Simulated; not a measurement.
# Ga2Rh6Y6, r2SCAN: a self-consistent calculation at fixed positions

Program: an electronic-structure code (development build), plane waves with its own PAW datasets. The cell is a known structure type with other elements put in, at an estimated volume. It was generated, and needn't be a real material.

## Input

Lengths are in Å, energies in eV and positions fractional. Keys for the starting density, mixing and convergence are left out.

```yaml
crystal:
  lattice:
    - [4.19155547, 0.0, 0.0]
    - [2.09577774, -5.17040319, 0.0]
    - [0.0, 0.0, -13.30701149]
  atoms:
    - { symbol: Ga, position: [0.0, 0.0, 0.0] }
    - { symbol: Ga, position: [0.0, 0.0, 0.5] }
    - { symbol: Rh, position: [0.6912, 0.6176, 0.75] }
    - { symbol: Rh, position: [0.3088, 0.3824, 0.25] }
    - { symbol: "Y", position: [0.0017, 0.9966, 0.75] }
    - { symbol: "Y", position: [0.9983, 0.0034, 0.25] }
    - { symbol: Rh, position: [0.5714, 0.8572, 0.9114] }
    - { symbol: Rh, position: [0.4286, 0.1428, 0.4114] }
    - { symbol: Rh, position: [0.4286, 0.1428, 0.0886] }
    - { symbol: Rh, position: [0.5714, 0.8572, 0.5886] }
    - { symbol: "Y", position: [0.289, 0.422, 0.8959] }
    - { symbol: "Y", position: [0.711, 0.578, 0.3959] }
    - { symbol: "Y", position: [0.711, 0.578, 0.1041] }
    - { symbol: "Y", position: [0.289, 0.422, 0.6041] }
kpoints:
  mp_grid: { grid: [5, 4, 2], shift: [0.5, 0.0, 0.0] }
magnetization:
  spin_polarized: false
scf:
  occupations: { method: fermi_dirac, width: 0.0441 }
  lower_state_search: "off"
hamiltonian:
  pseudopotentials: { kind: paw }
  xc: r2scan
basis:
  ecutwfc: 500
```

## Result

- Free energy: -69242.0214 eV per cell, -4945.8587 eV per atom (its zero depends on the PAW datasets)
- Energy extrapolated to zero smearing: -69241.9918 eV per cell
- Valence electrons: 194
- k-points at the start of the run: 22
- Spin: not polarised

Electrons near each atom are the smooth valence density's integral over a sphere (radii in Å: Ga 1.40, Rh 1.40, Y 1.40). The spheres may overlap, only waves up to 11 Å⁻¹ are summed, and the values aren't ionic charges.

| Atom | Electrons |
|---|---|
| Ga 1 | 12.31 |
| Ga 2 | 12.31 |
| Rh 3 | 16.48 |
| Rh 4 | 16.48 |
| Y 5 | 8.87 |
| Y 6 | 8.87 |
| Rh 7 | 16.51 |
| Rh 8 | 16.51 |
| Rh 9 | 16.51 |
| Rh 10 | 16.51 |
| Y 11 | 8.86 |
| Y 12 | 8.86 |
| Y 13 | 8.86 |
| Y 14 | 8.86 |

Long-wave Fourier components of the smooth valence density, as its integral over the cell times exp(-iG·r), in electrons:

| h k l | d, Å | Re | Im |
|---|---|---|---|
| 0 0 2 | 6.654 | 11.4 | 0.00 |
| 0 1 0 | 5.170 | 24.8 | 0.00 |
| 0 1 1 | 4.819 | -33.8 | 0.00 |
| 0 1 -1 | 4.819 | 33.8 | 0.00 |
| 0 1 2 | 4.083 | 34.7 | 0.00 |
| 0 1 -2 | 4.083 | 34.7 | 0.00 |
| 1 0 0 | 3.885 | -28.1 | 0.00 |
| 1 1 0 | 3.885 | -28.1 | 0.00 |
| 1 0 1 | 3.729 | -19.5 | 0.00 |
| 1 0 -1 | 3.729 | 19.5 | 0.00 |
| 1 1 1 | 3.729 | 19.5 | 0.00 |
| 1 1 -1 | 3.729 | -19.5 | 0.00 |
| 0 1 3 | 3.367 | -10.3 | 0.00 |
| 0 1 -3 | 3.367 | 10.3 | 0.00 |

This state isn't known to be the ground state.
